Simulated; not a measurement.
# Mn2O4H2, PBE with spin-orbit coupling: a self-consistent calculation at fixed positions

Program: an electronic-structure code (development build), plane waves with its own PAW datasets. The cell is a known structure type with other elements put in, at an estimated volume. It was generated, and needn't be a real material.

## Input

Lengths are in Å, energies in eV and positions fractional. Keys for the starting density, mixing and convergence are left out.

```yaml
crystal:
  lattice:
    - [4.999468, 0.0, 0.0]
    - [0.0, 4.488078, 0.0]
    - [0.0, 0.0, 3.031883]
  atoms:
    - { symbol: Mn, position: [0.0, 0.29, 0.0], spin: 4.5, spin_axis: [1.0, 0.0, 0.0] }
    - { symbol: Mn, position: [0.5, 0.71, 0.5], spin: 4.5, spin_axis: [1.0, 0.0, 0.0] }
    - { symbol: O, position: [0.35, 0.475, 0.0] }
    - { symbol: O, position: [0.85, 0.525, 0.5] }
    - { symbol: O, position: [0.648, 0.007, 0.0] }
    - { symbol: O, position: [0.148, 0.993, 0.5] }
    - { symbol: H, position: [0.529, 0.22, 0.0] }
    - { symbol: H, position: [0.029, 0.78, 0.5] }
kpoints:
  mp_grid: { grid: [4, 4, 6], shift: [0.0, 0.5, 0.5] }
magnetization:
  noncollinear: true
  spin_orbit: true
scf:
  occupations: { method: cold, width: 0.2414 }
hamiltonian:
  pseudopotentials: { kind: paw_fr }
  xc: pbe
basis:
  ecutwfc: 420
```

## Result

- Free energy: -10100.1310 eV per cell, -1262.5164 eV per atom (its zero depends on the PAW datasets)
- Energy extrapolated to zero smearing: -10100.1319 eV per cell
- Valence electrons: 56
- k-points at the start of the run: 24
- Spin: spinor wavefunctions
- Total spin moment of the cell: about (8.0, 0.0, 0.0) μB

Electrons near each atom are the smooth valence density's integral over a sphere (radii in Å: Mn 1.40, O 0.95, H 0.66). The spheres may overlap, only waves up to 11 Å⁻¹ are summed, and the values aren't ionic charges. The spin moments are the program's own, under a smooth weight round each atom that overlaps its neighbours', so an atom can show some of a neighbour's spin and they needn't add up to the total.

| Atom | Electrons | Spin moment (x, y, z), μB |
|---|---|---|
| Mn 1 | 14.67 | 3.54, 0.19, 0.00 |
| Mn 2 | 14.67 | 3.54, -0.19, 0.00 |
| O 3 | 5.73 | 0.54, -0.01, 0.00 |
| O 4 | 5.73 | 0.54, 0.01, 0.00 |
| O 5 | 5.73 | 0.26, -0.01, 0.00 |
| O 6 | 5.73 | 0.26, 0.01, 0.00 |
| H 7 | 0.80 | 0.10, 0.00, 0.00 |
| H 8 | 0.80 | 0.10, 0.00, 0.00 |

Long-wave Fourier components of the smooth valence density, as its integral over the cell times exp(-iG·r), in electrons:

| h k l | d, Å | Re | Im |
|---|---|---|---|
| 0 1 0 | 4.488 | -5.64 | 0.00 |
| 1 1 0 | 3.340 | -0.65 | -18.8 |
| 1 -1 0 | 3.340 | 0.65 | 18.8 |
| 1 0 1 | 2.592 | 8.28 | 0.04 |
| 1 0 -1 | 2.592 | 8.28 | 0.04 |
| 0 1 1 | 2.512 | 0.00 | -20.1 |
| 0 1 -1 | 2.512 | 0.00 | -20.1 |
| 2 0 0 | 2.500 | 14.3 | -0.32 |
| 1 1 1 | 2.245 | -4.41 | 11.2 |
| 1 1 -1 | 2.245 | -4.41 | 11.2 |
| 1 -1 1 | 2.245 | -4.41 | 11.2 |
| 1 -1 -1 | 2.245 | -4.41 | 11.2 |
| 0 2 0 | 2.244 | -1.69 | 0.00 |
| 2 1 0 | 2.184 | -3.80 | -12.9 |

This state isn't known to be the ground state.
